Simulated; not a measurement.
# Zn3Rh3, PBE with spin-orbit coupling: a self-consistent calculation at fixed positions

Program: an electronic-structure code (development build), plane waves with its own PAW datasets. The cell is a known structure type with other elements put in, at an estimated volume. It was generated, and needn't be a real material.

## Input

Lengths are in Å, energies in eV and positions fractional. Keys for the starting density, mixing and convergence are left out.

```yaml
crystal:
  lattice:
    - [2.3868, 4.134057, 0.0]
    - [-2.3868, 4.134057, 0.0]
    - [0.0, 0.0, 3.950889]
  atoms:
    - { symbol: Zn, position: [0.5, 0.5, 0.0] }
    - { symbol: Zn, position: [0.5, 0.0, 0.0] }
    - { symbol: Zn, position: [0.0, 0.5, 0.0] }
    - { symbol: Rh, position: [0.0, 0.0, 0.0], spin: 1, spin_axis: [0.0, 0.0, 1.0] }
    - { symbol: Rh, position: [0.3333, 0.3334, 0.5], spin: 1, spin_axis: [0.0, 0.0, 1.0] }
    - { symbol: Rh, position: [0.6666, 0.6667, 0.5], spin: 1, spin_axis: [0.0, 0.0, 1.0] }
kpoints:
  mp_grid: { grid: [4, 4, 5], shift: [0.0, 0.0, 0.5] }
magnetization:
  noncollinear: true
  spin_orbit: true
scf:
  occupations: { method: fermi_dirac }
hamiltonian:
  pseudopotentials: { kind: paw_fr }
  xc: pbe
basis:
  ecutwfc: 420
```

## Result

- Free energy: -29168.6212 eV per cell, -4861.4369 eV per atom (its zero depends on the PAW datasets)
- Energy extrapolated to zero smearing: -29168.5379 eV per cell
- Valence electrons: 87
- k-points at the start of the run: 30
- Spin: spinor wavefunctions, with every site's spin moment under 0.01 μB

Electrons near each atom are the smooth valence density's integral over a sphere (radii in Å: Zn 1.40, Rh 1.40). The spheres may overlap, only waves up to 11 Å⁻¹ are summed, and the values aren't ionic charges.

| Atom | Electrons |
|---|---|
| Zn 1 | 12.45 |
| Zn 2 | 12.46 |
| Zn 3 | 12.46 |
| Rh 4 | 16.45 |
| Rh 5 | 16.52 |
| Rh 6 | 16.52 |

Long-wave Fourier components of the smooth valence density, as its integral over the cell times exp(-iG·r), in electrons:

| h k l | d, Å | Re | Im |
|---|---|---|---|
| 1 0 0 | 4.134 | -9.69 | 0.00 |
| 0 1 0 | 4.134 | -9.69 | 0.00 |
| 1 1 0 | 4.134 | -9.68 | 0.00 |
| 0 0 1 | 3.951 | 15.9 | 0.00 |
| 0 1 1 | 2.856 | 12.3 | 0.00 |
| 0 1 -1 | 2.856 | 12.3 | 0.00 |
| 1 0 1 | 2.856 | 12.3 | 0.00 |
| 1 0 -1 | 2.856 | 12.3 | 0.00 |
| 1 1 1 | 2.856 | 12.3 | 0.00 |
| 1 1 -1 | 2.856 | 12.3 | 0.00 |
| 1 -1 0 | 2.387 | 18.2 | 0.01 |
| 2 1 0 | 2.387 | 18.2 | 0.01 |
| 1 2 0 | 2.387 | 18.2 | -0.01 |
| 2 0 0 | 2.067 | 19.6 | 0.00 |

This state isn't known to be the ground state.
